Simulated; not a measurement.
# Cu2Si2Lu2, r2SCAN: a self-consistent calculation at fixed positions

Program: an electronic-structure code (development build), plane waves with its own PAW datasets. The cell is a crystal's, with a point defect. It was generated, and needn't be a real material.

## Input

Lengths are in Å, energies in eV and positions fractional. Keys for the starting density, mixing and convergence are left out.

```yaml
crystal:
  lattice:
    - [1.977088, 3.54067, -0.204646]
    - [-2.052929, 3.584457, -0.05427]
    - [-0.256331, -0.254813, 7.133013]
  atoms:
    - { symbol: Cu, position: [0.335582, 0.362087, 0.727837] }
    - { symbol: Si, position: [0.619672, 0.702628, 0.231048] }
    - { symbol: Si, position: [0.314179, 0.332214, 0.221416] }
    - { symbol: Cu, position: [0.687249, 0.645881, 0.747363] }
    - { symbol: Lu, position: [0.041442, 0.989877, 0.012778] }
    - { symbol: Lu, position: [0.027282, 0.994544, 0.489569] }
kpoints:
  mp_grid: { grid: [5, 5, 3], shift: [0.0, 0.0, 0.0] }
magnetization:
  spin_polarized: true
scf:
  occupations: { method: fermi_dirac }
hamiltonian:
  pseudopotentials: { kind: paw }
  xc: r2scan
basis:
  ecutwfc: 500
```

## Result

- Free energy: -44028.9282 eV per cell, -7338.1547 eV per atom (its zero depends on the PAW datasets)
- Energy extrapolated to zero smearing: -44028.8874 eV per cell
- Valence electrons: 96
- k-points at the start of the run: 38
- Spin: collinear, with every site's spin moment under 0.01 μB

Electrons near each atom are the smooth valence density's integral over a sphere (radii in Å: Cu 1.40, Si 1.40, Lu 1.40). The spheres may overlap, only waves up to 11 Å⁻¹ are summed, and the values aren't ionic charges.

| Atom | Electrons |
|---|---|
| Cu 1 | 18.76 |
| Si 2 | 3.89 |
| Si 3 | 3.82 |
| Cu 4 | 18.75 |
| Lu 5 | 23.16 |
| Lu 6 | 22.90 |

Long-wave Fourier components of the smooth valence density, as the integral over the cell of the density times exp(-iG·r), in electrons:

| h k l | d, Å | Re | Im |
|---|---|---|---|
| 0 0 1 | 7.104 | -1.85 | 26.1 |
| 1 1 0 | 3.555 | 22.5 | -5.23 |
| 0 0 2 | 3.552 | 3.42 | -6.40 |
| 0 1 0 | 3.539 | 16.6 | 2.50 |
| 1 0 0 | 3.462 | 20.6 | -7.40 |
| 1 1 -1 | 3.276 | 2.12 | 10.7 |
| 1 0 -1 | 3.242 | 2.64 | 14.3 |
| 0 1 1 | 3.205 | 1.03 | -18.5 |
| 0 1 -1 | 3.132 | 1.65 | 22.1 |
| 1 1 1 | 3.090 | -1.21 | -16.1 |
| 1 0 1 | 2.997 | -1.28 | -14.4 |
| 1 0 -2 | 2.613 | 46.2 | -9.73 |
| 1 1 -2 | 2.610 | 39.3 | -6.87 |
| 0 1 2 | 2.544 | 44.9 | 2.93 |

This state isn't known to be the ground state.
